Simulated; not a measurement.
# AuNCl6Cs2, PBE: a self-consistent calculation at fixed positions

Program: an electronic-structure code (development build), plane waves with its own PAW datasets. The cell is a known structure type with other elements put in, at an estimated volume. It was generated, and needn't be a real material.

## Input

Lengths are in Å, energies in eV and positions fractional. Keys for the starting density, mixing and convergence are left out.

```yaml
crystal:
  lattice:
    - [0.0, 7.335039, 0.0]
    - [7.335039, 0.0, 0.0]
    - [3.66752, 3.66752, -5.366067]
  atoms:
    - { symbol: Au, position: [0.0, 0.0, 0.0] }
    - { symbol: "N", position: [0.5, 0.5, 0.0] }
    - { symbol: Cl, position: [0.288, 0.288, 0.424] }
    - { symbol: Cl, position: [0.712, 0.712, 0.576] }
    - { symbol: Cs, position: [0.75, 0.25, 0.5] }
    - { symbol: Cs, position: [0.25, 0.75, 0.5] }
    - { symbol: Cl, position: [0.218, 0.218, 0.0] }
    - { symbol: Cl, position: [0.218, 0.782, 0.0] }
    - { symbol: Cl, position: [0.782, 0.782, 0.0] }
    - { symbol: Cl, position: [0.782, 0.218, 0.0] }
kpoints:
  mp_grid: { grid: [3, 3, 4], shift: [0.0, 0.0, 0.0] }
magnetization:
  spin_polarized: false
scf:
  occupations: { method: fermi_dirac, width: 0.0961 }
  lower_state_search: "off"
hamiltonian:
  pseudopotentials: { kind: paw }
  xc: pbe
basis:
  ecutwfc: 420
```

## Result

- Free energy: -31356.2130 eV per cell, -3135.6213 eV per atom (its zero depends on the PAW datasets)
- Energy extrapolated to zero smearing: -31356.1107 eV per cell
- Valence electrons: 84
- k-points at the start of the run: 14
- Spin: not polarised

Electrons near each atom are the smooth valence density's integral over a sphere (radii in Å: Au 1.40, N 1.02, Cl 1.28, Cs 1.40). The spheres may overlap, only waves up to 11 Å⁻¹ are summed, and the values aren't ionic charges.

| Atom | Electrons |
|---|---|
| Au 1 | 18.14 |
| N 2 | 4.09 |
| Cl 3 | 6.08 |
| Cl 4 | 6.08 |
| Cs 5 | 6.68 |
| Cs 6 | 6.68 |
| Cl 7 | 6.25 |
| Cl 8 | 6.25 |
| Cl 9 | 6.25 |
| Cl 10 | 6.25 |

Long-wave Fourier components of the smooth valence density, as its integral over the cell times exp(-iG·r), in electrons:

| h k l | d, Å | Re | Im |
|---|---|---|---|
| 0 1 1 | 6.056 | 14.0 | 0.00 |
| 1 0 1 | 6.056 | 14.0 | 0.00 |
| 0 1 0 | 6.056 | 14.0 | 0.00 |
| 1 0 0 | 6.056 | 14.0 | 0.00 |
| 0 0 1 | 5.366 | 20.6 | 0.00 |
| 1 -1 0 | 5.187 | 20.2 | 0.00 |
| 1 1 1 | 5.187 | 20.2 | 0.00 |
| 1 1 2 | 3.729 | 18.4 | 0.00 |
| 1 -1 1 | 3.729 | 18.4 | 0.00 |
| 1 -1 -1 | 3.729 | 18.4 | 0.00 |
| 1 1 0 | 3.729 | 18.4 | 0.00 |
| 0 2 1 | 3.667 | 18.0 | 0.00 |
| 2 0 1 | 3.667 | 18.0 | 0.00 |
| 0 1 2 | 3.215 | 17.0 | 0.00 |

This state isn't known to be the ground state.
